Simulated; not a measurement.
# Lu2N2, PBE: a self-consistent calculation at fixed positions

Program: an electronic-structure code (development build), plane waves with its own PAW datasets. The cell is strained, with displaced atoms. It was generated, and needn't be a real material.

## Input

Lengths are in Å, energies in eV and positions fractional. Keys for the starting density, mixing and convergence are left out.

```yaml
crystal:
  lattice:
    - [-2.388068, -0.013146, 2.399127]
    - [2.382023, -0.003524, 2.393082]
    - [0.009621, 4.887658, -0.01667]
  atoms:
    - { symbol: Lu, position: [0.889875, 0.964353, 0.994498] }
    - { symbol: Lu, position: [0.465505, 0.580519, 0.483514] }
    - { symbol: "N", position: [0.995758, 0.040939, 0.496761] }
    - { symbol: "N", position: [0.55201, 0.495389, 0.992598] }
kpoints:
  mp_grid: { grid: [5, 5, 4], shift: [0.0, 0.5, 0.5] }
magnetization:
  spin_polarized: false
scf:
  occupations: { method: fermi_dirac, width: 0.1367 }
  lower_state_search: "off"
hamiltonian:
  pseudopotentials: { kind: paw }
  xc: pbe
basis:
  ecutwfc: 420
```

## Result

- Free energy: -30238.6001 eV per cell, -7559.6500 eV per atom (its zero depends on the PAW datasets)
- Energy extrapolated to zero smearing: -30238.5996 eV per cell
- Valence electrons: 60
- k-points at the start of the run: 50
- Spin: not polarised

Electrons near each atom are the smooth valence density's integral over a sphere (radii in Å: Lu 1.40, N 1.02). The spheres may overlap, only waves up to 11 Å⁻¹ are summed, and the values aren't ionic charges.

| Atom | Electrons |
|---|---|
| Lu 1 | 23.44 |
| Lu 2 | 23.09 |
| N 3 | 4.85 |
| N 4 | 5.00 |

Long-wave Fourier components of the smooth valence density, as its integral over the cell times exp(-iG·r), in electrons:

| h k l | d, Å | Re | Im |
|---|---|---|---|
| 0 0 1 | 4.888 | 0.13 | -1.34 |
| 1 0 0 | 3.385 | -3.55 | 9.16 |
| 0 1 0 | 3.377 | 1.71 | 11.9 |
| 1 0 -1 | 2.793 | 23.1 | 13.2 |
| 0 1 -1 | 2.781 | 23.2 | -5.37 |
| 0 1 1 | 2.775 | 24.5 | -1.72 |
| 1 0 1 | 2.773 | 21.5 | 16.9 |
| 0 0 2 | 2.444 | 35.5 | 4.52 |
| 1 1 0 | 2.396 | 28.5 | 5.98 |
| 1 -1 0 | 2.385 | 29.5 | 16.1 |
| 1 1 -1 | 2.157 | -3.94 | 15.3 |
| 1 -1 -1 | 2.147 | 1.21 | -3.66 |
| 1 1 1 | 2.146 | -5.41 | 13.2 |
| 1 -1 1 | 2.140 | 2.72 | -4.81 |

This state isn't known to be the ground state.
